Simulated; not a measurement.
# Sb4Pb2, a composed functional: a self-consistent calculation at fixed positions

Program: an electronic-structure code (development build), plane waves with its own PAW datasets. The cell is a known structure type with other elements put in, at an estimated volume. It was generated, and needn't be a real material.

## Input

Lengths are in Å, energies in eV and positions fractional. Keys for the starting density, mixing and convergence are left out.

```yaml
crystal:
  lattice:
    - [5.478547, 0.0, 0.0]
    - [-2.739273, 4.744563, 0.0]
    - [0.0, 0.0, 6.807825]
  atoms:
    - { symbol: Sb, position: [0.3333, 0.6667, 0.75] }
    - { symbol: Sb, position: [0.6666, 0.3333, 0.25] }
    - { symbol: Pb, position: [0.3333, 0.6667, 0.25] }
    - { symbol: Pb, position: [0.6666, 0.3333, 0.75] }
    - { symbol: Sb, position: [0.0, 0.0, 0.0] }
    - { symbol: Sb, position: [0.0, 0.0, 0.5] }
kpoints:
  mp_grid: { grid: [2, 2, 2], shift: [0, 0, 0] }
magnetization:
  spin_polarized: false
scf:
  occupations: { method: fermi_dirac }
hamiltonian:
  pseudopotentials: { kind: paw }
  xc:
    exchange: pbe
    correlation: pbe
    exx: { coeff: 0.212, omega: 0.312 }
basis:
  ecutwfc: 420
```

## Result

The hybrid ran on the mesh above. Its free energy and density were then corrected to a 4×4×3 mesh, by adding the change that a PBE run showed between the two meshes.

- Free energy: -49769.9139 eV per cell, -8294.9856 eV per atom (its zero depends on the PAW datasets)
- Valence electrons: 88
- k-points at the start of the run: 6
- Spin: not polarised

Electrons near each atom are the smooth valence density's integral over a sphere (radii in Å: Sb 1.40, Pb 1.40). The spheres may overlap, only waves up to 11 Å⁻¹ are summed, and the values aren't ionic charges.

| Atom | Electrons |
|---|---|
| Sb 1 | 12.95 |
| Sb 2 | 12.95 |
| Pb 3 | 11.92 |
| Pb 4 | 11.92 |
| Sb 5 | 12.88 |
| Sb 6 | 12.88 |

Long-wave Fourier components of the smooth valence density, as its integral over the cell times exp(-iG·r), in electrons:

| h k l | d, Å | Re | Im |
|---|---|---|---|
| 0 1 0 | 4.745 | 1.23 | 0.00 |
| 1 0 0 | 4.745 | 1.22 | -0.01 |
| 1 -1 0 | 4.745 | 1.22 | -0.01 |
| 0 1 1 | 3.893 | -2.27 | 0.00 |
| 0 1 -1 | 3.893 | 2.27 | 0.00 |
| 1 0 1 | 3.893 | 2.27 | 0.00 |
| 1 0 -1 | 3.893 | -2.27 | 0.00 |
| 1 -1 1 | 3.893 | -2.27 | 0.00 |
| 1 -1 -1 | 3.893 | 2.27 | 0.00 |
| 0 0 2 | 3.404 | -16.8 | 0.00 |
| 0 1 2 | 2.766 | 31.5 | 0.00 |
| 0 1 -2 | 2.766 | 31.5 | 0.00 |
| 1 0 2 | 2.766 | 31.5 | 0.00 |
| 1 0 -2 | 2.766 | 31.5 | 0.00 |

This state isn't known to be the ground state.
